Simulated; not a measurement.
# Cr4Si2O8, PBE +U: a self-consistent calculation at fixed positions

Program: an electronic-structure code (development build), plane waves with its own PAW datasets. The cell matches entry 9006640 of the Crystallography Open Database, at 1.040 times its volume per atom.

## Input

Lengths are in Å, energies in eV and positions fractional. Keys for the starting density, mixing and convergence are left out.

```yaml
crystal:
  lattice:
    - [0.0, 5.65678879, 4.85608042]
    - [2.88815366, 0.0, 4.85608042]
    - [2.88815366, 5.65678879, 0.0]
  atoms:
    - { symbol: Cr, position: [0.48166, 0.48166, 0.76834], spin: 3.0 }
    - { symbol: Cr, position: [0.76834, 0.76834, 0.48166], spin: 3.0 }
    - { symbol: Cr, position: [0.51834, 0.51834, 0.23166], spin: 3.0 }
    - { symbol: Cr, position: [0.23166, 0.23166, 0.51834], spin: 3.0 }
    - { symbol: Si, position: [0.125, 0.125, 0.125] }
    - { symbol: Si, position: [0.875, 0.875, 0.875] }
    - { symbol: O, position: [0.32268, 0.13702, 0.7757] }
    - { symbol: O, position: [0.13702, 0.32268, 0.2646] }
    - { symbol: O, position: [0.2646, 0.7757, 0.13702] }
    - { symbol: O, position: [0.7757, 0.2646, 0.32268] }
    - { symbol: O, position: [0.67732, 0.86298, 0.2243] }
    - { symbol: O, position: [0.86298, 0.67732, 0.7354] }
    - { symbol: O, position: [0.7354, 0.2243, 0.86298] }
    - { symbol: O, position: [0.2243, 0.7354, 0.67732] }
kpoints:
  mp_grid: { grid: [4, 4, 4], shift: [0.0, 0.5, 0.5] }
magnetization:
  spin_polarized: true
scf:
  occupations: { method: fermi_dirac }
hamiltonian:
  pseudopotentials: { kind: paw }
  xc: pbe
  hubbard: { projectors: atomic, sites: [{ species: Cr, l: d, u_eff: 4.59 }] }
basis:
  ecutwfc: 420
```

## Result

- Free energy: -19320.2649 eV per cell, -1380.0189 eV per atom (its zero depends on the PAW datasets)
- Energy extrapolated to zero smearing: -19320.2649 eV per cell
- Valence electrons: 112
- k-points at the start of the run: 32 (the crystal's symmetry wasn't imposed)
- Spin: collinear
- Total spin moment of the cell: about 0.0 μB

Electrons near each atom are the smooth valence density's integral over a sphere (radii in Å: Cr 1.40, Si 1.40, O 0.95). The spheres may overlap, only waves up to 11 Å⁻¹ are summed, and the values aren't ionic charges. The spin moments are the program's own, from other spheres that don't overlap.

| Atom | Electrons | Spin moment, μB |
|---|---|---|
| Cr 1 | 13.26 | -3.08 |
| Cr 2 | 13.26 | 3.08 |
| Cr 3 | 13.26 | 3.08 |
| Cr 4 | 13.26 | -3.08 |
| Si 5 | 6.92 | 0.00 |
| Si 6 | 6.92 | 0.00 |
| O 7 | 5.85 | -0.01 |
| O 8 | 5.85 | -0.01 |
| O 9 | 5.85 | 0.01 |
| O 10 | 5.85 | 0.01 |
| O 11 | 5.85 | 0.01 |
| O 12 | 5.85 | 0.01 |
| O 13 | 5.85 | -0.01 |
| O 14 | 5.85 | -0.01 |

Long-wave Fourier components of the smooth valence density, as its integral over the cell times exp(-iG·r), in electrons:

| h k l | d, Å | Re | Im |
|---|---|---|---|
| 0 0 1 | 4.546 | -14.1 | 0.00 |
| 0 1 0 | 4.546 | -14.1 | 0.00 |
| 1 0 0 | 4.546 | -14.1 | 0.00 |
| 1 1 1 | 4.546 | 14.1 | 0.00 |
| 2 1 1 | 3.685 | 0.58 | 0.00 |
| 0 1 -1 | 3.685 | -0.58 | 0.00 |
| 1 0 2 | 3.003 | 0.16 | 0.00 |
| 1 -1 1 | 3.003 | -0.16 | 0.00 |
| 2 0 1 | 3.003 | 0.16 | 0.00 |
| 2 1 2 | 3.003 | 0.16 | 0.00 |
| 2 0 2 | 2.828 | -26.3 | 0.00 |
| 1 1 -1 | 2.740 | 28.1 | 0.00 |
| 1 2 0 | 2.740 | -28.1 | 0.00 |
| 2 1 0 | 2.740 | -28.1 | 0.00 |

This state isn't known to be the ground state.
